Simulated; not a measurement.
# SnPNb4As4, r2SCAN: a self-consistent calculation at fixed positions

Program: an electronic-structure code (development build), plane waves with its own PAW datasets. The cell is a stack of two films. It was generated, and needn't be a real material.

## Input

Lengths are in Å, energies in eV and positions fractional. Keys for the starting density, mixing and convergence are left out.

```yaml
crystal:
  lattice:
    - [3.829397, 0.005183, 0.007682]
    - [1.919335, 3.434759, 0.004917]
    - [0.033446, 0.005235, 16.649675]
  atoms:
    - { symbol: Sn, position: [0.053951, 0.735955, 0.056712] }
    - { symbol: P, position: [0.413117, 0.133891, 0.137787] }
    - { symbol: Nb, position: [0.228834, 0.951135, 0.258491], spin: 1.0 }
    - { symbol: Nb, position: [0.583904, 0.323694, 0.4577], spin: -1.0 }
    - { symbol: Nb, position: [0.871761, 0.680254, 0.654406], spin: 1.0 }
    - { symbol: Nb, position: [0.204238, 0.01827, 0.862121], spin: -1.0 }
    - { symbol: As, position: [0.578496, 0.287997, 0.310526] }
    - { symbol: As, position: [0.851879, 0.690524, 0.504011] }
    - { symbol: As, position: [0.223708, 0.994005, 0.716842] }
    - { symbol: As, position: [0.563116, 0.328357, 0.906565] }
kpoints:
  mp_grid: { grid: [5, 5, 1], shift: [0.0, 0.0, 0.5] }
magnetization:
  spin_polarized: true
scf:
  occupations: { method: fermi_dirac }
hamiltonian:
  pseudopotentials: { kind: paw }
  xc: r2scan
basis:
  ecutwfc: 500
```

## Result

- Free energy: -44507.6320 eV per cell, -4450.7632 eV per atom (its zero depends on the PAW datasets)
- Energy extrapolated to zero smearing: -44507.5108 eV per cell
- Valence electrons: 131
- k-points at the start of the run: 13
- Spin: collinear
- Total spin moment of the cell: about -1.6 μB

Electrons near each atom are the smooth valence density's integral over a sphere (radii in Å: Sn 1.40, P 1.39, Nb 1.40, As 1.40). The spheres may overlap, only waves up to 11 Å⁻¹ are summed, and the values aren't ionic charges. The spin moments are the program's own, from other spheres that don't overlap.

| Atom | Electrons | Spin moment, μB |
|---|---|---|
| Sn 1 | 12.24 | 0.00 |
| P 2 | 4.73 | -0.02 |
| Nb 3 | 11.59 | 0.28 |
| Nb 4 | 11.63 | -0.38 |
| Nb 5 | 11.38 | -0.49 |
| Nb 6 | 11.67 | -0.39 |
| As 7 | 14.77 | -0.01 |
| As 8 | 14.84 | 0.02 |
| As 9 | 14.65 | 0.03 |
| As 10 | 14.70 | 0.03 |

Long-wave Fourier components of the smooth valence density, as its integral over the cell times exp(-iG·r), in electrons:

| h k l | d, Å | Re | Im |
|---|---|---|---|
| 0 0 1 | 16.650 | -6.91 | 4.96 |
| 0 0 2 | 8.325 | -2.31 | 11.5 |
| 0 0 3 | 5.550 | 1.99 | 7.30 |
| 0 0 4 | 4.162 | 8.87 | 4.23 |
| 0 1 0 | 3.432 | 8.35 | -0.98 |
| 0 1 1 | 3.362 | 0.44 | 0.92 |
| 0 1 -1 | 3.361 | 16.1 | -11.0 |
| 1 1 0 | 3.348 | 11.1 | 8.56 |
| 1 0 0 | 3.340 | -3.00 | -2.24 |
| 0 0 5 | 3.330 | -51.1 | -23.0 |
| 1 1 1 | 3.285 | 28.6 | -8.20 |
| 1 1 -1 | 3.280 | -1.72 | 9.56 |
| 1 0 1 | 3.277 | 5.03 | -8.96 |
| 1 0 -1 | 3.273 | -5.59 | -29.3 |

This state isn't known to be the ground state.
